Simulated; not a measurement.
# Zn2O8Al4, r2SCAN: a self-consistent calculation at fixed positions

Program: an electronic-structure code (development build), plane waves with its own PAW datasets. The cell is a crystal's, with a point defect. It was generated, and needn't be a real material.

## Input

Lengths are in Å, energies in eV and positions fractional. Keys for the starting density, mixing and convergence are left out.

```yaml
crystal:
  lattice:
    - [-0.052738, 4.088974, 4.066439]
    - [3.901183, 0.024328, 3.989373]
    - [3.90646, 4.017185, 0.019052]
  atoms:
    - { symbol: Zn, position: [0.131498, 0.12096, 0.114333] }
    - { symbol: Zn, position: [0.858454, 0.882307, 0.863494] }
    - { symbol: O, position: [0.521786, 0.485724, 0.498056] }
    - { symbol: Al, position: [0.971263, 0.515465, 0.508734] }
    - { symbol: Al, position: [0.487558, 0.516045, 0.002622] }
    - { symbol: Al, position: [0.45793, 0.012187, 0.534495] }
    - { symbol: Al, position: [0.273152, 0.243664, 0.263231] }
    - { symbol: O, position: [0.278545, 0.722472, 0.74692] }
    - { symbol: O, position: [0.288355, 0.249055, 0.718488] }
    - { symbol: O, position: [0.734127, 0.302552, 0.741973] }
    - { symbol: O, position: [0.710884, 0.244353, 0.265482] }
    - { symbol: O, position: [0.762632, 0.707174, 0.74775] }
    - { symbol: O, position: [0.267244, 0.745052, 0.258933] }
    - { symbol: O, position: [0.735987, 0.757053, 0.264475] }
kpoints:
  mp_grid: { grid: [4, 4, 4], shift: [0.5, 0.0, 0.0] }
magnetization:
  spin_polarized: false
scf:
  occupations: { method: cold, width: 0.1991 }
  lower_state_search: "off"
hamiltonian:
  pseudopotentials: { kind: paw }
  xc: r2scan
basis:
  ecutwfc: 500
```

## Result

- Free energy: -13344.8733 eV per cell, -953.2052 eV per atom (its zero depends on the PAW datasets)
- Energy extrapolated to zero smearing: -13344.8660 eV per cell
- Valence electrons: 84
- k-points at the start of the run: 32
- Spin: not polarised

Electrons near each atom are the smooth valence density's integral over a sphere (radii in Å: Zn 1.40, O 0.95, Al 1.40). The spheres may overlap, only waves up to 11 Å⁻¹ are summed, and the values aren't ionic charges.

| Atom | Electrons |
|---|---|
| Zn 1 | 12.80 |
| Zn 2 | 12.44 |
| O 3 | 5.29 |
| Al 4 | 4.07 |
| Al 5 | 3.97 |
| Al 6 | 4.17 |
| Al 7 | 3.59 |
| O 8 | 5.75 |
| O 9 | 5.84 |
| O 10 | 5.81 |
| O 11 | 5.69 |
| O 12 | 6.00 |
| O 13 | 5.79 |
| O 14 | 5.73 |

Long-wave Fourier components of the smooth valence density, as its integral over the cell times exp(-iG·r), in electrons:

| h k l | d, Å | Re | Im |
|---|---|---|---|
| 1 0 0 | 4.691 | 1.73 | 4.67 |
| 1 1 1 | 4.608 | -13.0 | -4.80 |
| 0 0 1 | 4.582 | 4.61 | 4.96 |
| 0 1 0 | 4.573 | 4.35 | 3.36 |
| 1 0 1 | 4.040 | 6.15 | -0.42 |
| 1 1 0 | 4.017 | 6.77 | -0.57 |
| 0 1 1 | 3.930 | 8.23 | -2.31 |
| 2 1 1 | 2.883 | -16.6 | 1.18 |
| 1 -1 0 | 2.833 | 16.5 | -3.07 |
| 1 0 -1 | 2.830 | 16.9 | -1.10 |
| 0 1 -1 | 2.815 | 16.1 | 3.23 |
| 1 1 2 | 2.801 | -16.1 | -0.82 |
| 1 2 1 | 2.789 | -17.0 | -2.93 |
| 2 0 1 | 2.456 | -18.2 | -4.44 |

This state isn't known to be the ground state.
